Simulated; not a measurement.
# Ag, a composed functional: a self-consistent calculation at fixed positions

Program: an electronic-structure code (development build), plane waves with its own PAW datasets. The system is an isolated atom, molecule or cluster in a periodic box.

## Input

Lengths are in Å, energies in eV and positions fractional. Keys for the starting density, mixing and convergence are left out.

```yaml
crystal:
  lattice:
    - [9.371131, 0.0, 0.0]
    - [0.0, 8.74873, 0.0]
    - [0.0, 0.0, 9.104343]
  atoms:
    - { symbol: Ag, position: [0.5, 0.5, 0.5], spin: 1.0 }
kpoints:
  mp_grid: { grid: [1, 1, 1], shift: [0.0, 0.0, 0.0] }
magnetization:
  spin_polarized: true
scf:
  occupations: { method: fermi_dirac }
hamiltonian:
  pseudopotentials: { kind: paw }
  xc: { exchange: { pbe: 0.84, rpbe: 0.16 }, correlation: vwn5 }
basis:
  ecutwfc: 420
```

## Result

- Free energy: -7644.1330 eV per cell, -7644.1330 eV per atom (its zero depends on the PAW datasets)
- Energy extrapolated to zero smearing: -7644.0742 eV per cell
- Valence electrons: 19
- k-points at the start of the run: 1
- Spin: collinear
- Total spin moment of the cell: about 0.4 μB

Electrons near each atom are the smooth valence density's integral over a sphere (radii in Å: Ag 1.40). The spheres may overlap, only waves up to 11 Å⁻¹ are summed, and the values aren't ionic charges. The spin moments are the program's own, from other spheres that don't overlap.

| Atom | Electrons | Spin moment, μB |
|---|---|---|
| Ag 1 | 17.78 | 0.45 |

Long-wave Fourier components of the smooth valence density, as its integral over the cell times exp(-iG·r), in electrons:

| h k l | d, Å | Re | Im |
|---|---|---|---|
| 1 0 0 | 9.371 | -18.1 | 0.00 |
| 0 0 1 | 9.104 | -18.0 | 0.00 |
| 0 1 0 | 8.749 | -18.0 | 0.00 |
| 1 0 1 | 6.530 | 17.2 | 0.00 |
| 1 0 -1 | 6.530 | 17.2 | 0.00 |
| 1 1 0 | 6.395 | 17.2 | 0.00 |
| 1 -1 0 | 6.395 | 17.2 | 0.00 |
| 0 1 1 | 6.308 | 17.1 | 0.00 |
| 0 1 -1 | 6.308 | 17.1 | 0.00 |
| 1 1 1 | 5.233 | -16.4 | 0.00 |
| 1 1 -1 | 5.233 | -16.4 | 0.00 |
| 1 -1 1 | 5.233 | -16.4 | 0.00 |
| 1 -1 -1 | 5.233 | -16.4 | 0.00 |
| 2 0 0 | 4.686 | 15.8 | 0.00 |

This state isn't known to be the ground state.
